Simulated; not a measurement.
# ZrCo3B2, PBEsol: a self-consistent calculation at fixed positions

Program: an electronic-structure code (development build), plane waves with its own PAW datasets. The cell matches entry 1510632 of the Crystallography Open Database, at 0.977 times its volume per atom.

## Input

Lengths are in Å, energies in eV and positions fractional. Keys for the starting density, mixing and convergence are left out.

```yaml
crystal:
  lattice:
    - [2.41238, 4.178364, 0.0]
    - [-2.41238, 4.178364, 0.0]
    - [0.0, 0.0, 3.019072]
  atoms:
    - { symbol: Zr, position: [0.0, 0.0, 0.0] }
    - { symbol: Co, position: [0.5, 0.5, 0.5] }
    - { symbol: Co, position: [0.5, 0.0, 0.5] }
    - { symbol: Co, position: [0.0, 0.5, 0.5] }
    - { symbol: B, position: [0.3333, 0.3334, 0.0] }
    - { symbol: B, position: [0.6666, 0.6667, 0.0] }
kpoints:
  mp_grid: { grid: [4, 4, 6], shift: [0.0, 0.0, 0.5] }
magnetization:
  spin_polarized: false
scf:
  occupations: { method: fermi_dirac }
  lower_state_search: "off"
hamiltonian:
  pseudopotentials: { kind: paw }
  xc: pbesol
basis:
  ecutwfc: 420
```

## Result

- Free energy: -19716.8291 eV per cell, -3286.1382 eV per atom (its zero depends on the PAW datasets)
- Energy extrapolated to zero smearing: -19716.7684 eV per cell
- Valence electrons: 69
- k-points at the start of the run: 21
- Spin: not polarised

Electrons near each atom are the smooth valence density's integral over a sphere (radii in Å: Zr 1.40, Co 1.39, B 1.15). The spheres may overlap, only waves up to 11 Å⁻¹ are summed, and the values aren't ionic charges.

| Atom | Electrons |
|---|---|
| Zr 1 | 10.06 |
| Co 2 | 17.63 |
| Co 3 | 17.63 |
| Co 4 | 17.63 |
| B 5 | 3.20 |
| B 6 | 3.20 |

Long-wave Fourier components of the smooth valence density, as its integral over the cell times exp(-iG·r), in electrons:

| h k l | d, Å | Re | Im |
|---|---|---|---|
| 0 1 0 | 4.178 | -8.35 | 0.00 |
| 1 0 0 | 4.178 | -8.35 | 0.00 |
| 1 1 0 | 4.178 | -8.35 | 0.00 |
| 0 0 1 | 3.019 | -29.3 | 0.00 |
| 0 1 1 | 2.447 | 14.7 | 0.00 |
| 0 1 -1 | 2.447 | 14.7 | 0.00 |
| 1 0 1 | 2.447 | 14.7 | 0.00 |
| 1 0 -1 | 2.447 | 14.7 | 0.00 |
| 1 1 1 | 2.447 | 14.7 | 0.00 |
| 1 1 -1 | 2.447 | 14.7 | 0.00 |
| 1 -1 0 | 2.412 | -4.98 | 0.00 |
| 1 2 0 | 2.412 | -4.98 | 0.00 |
| 2 1 0 | 2.412 | -4.98 | 0.00 |
| 0 2 0 | 2.089 | 32.4 | 0.00 |

This state isn't known to be the ground state.
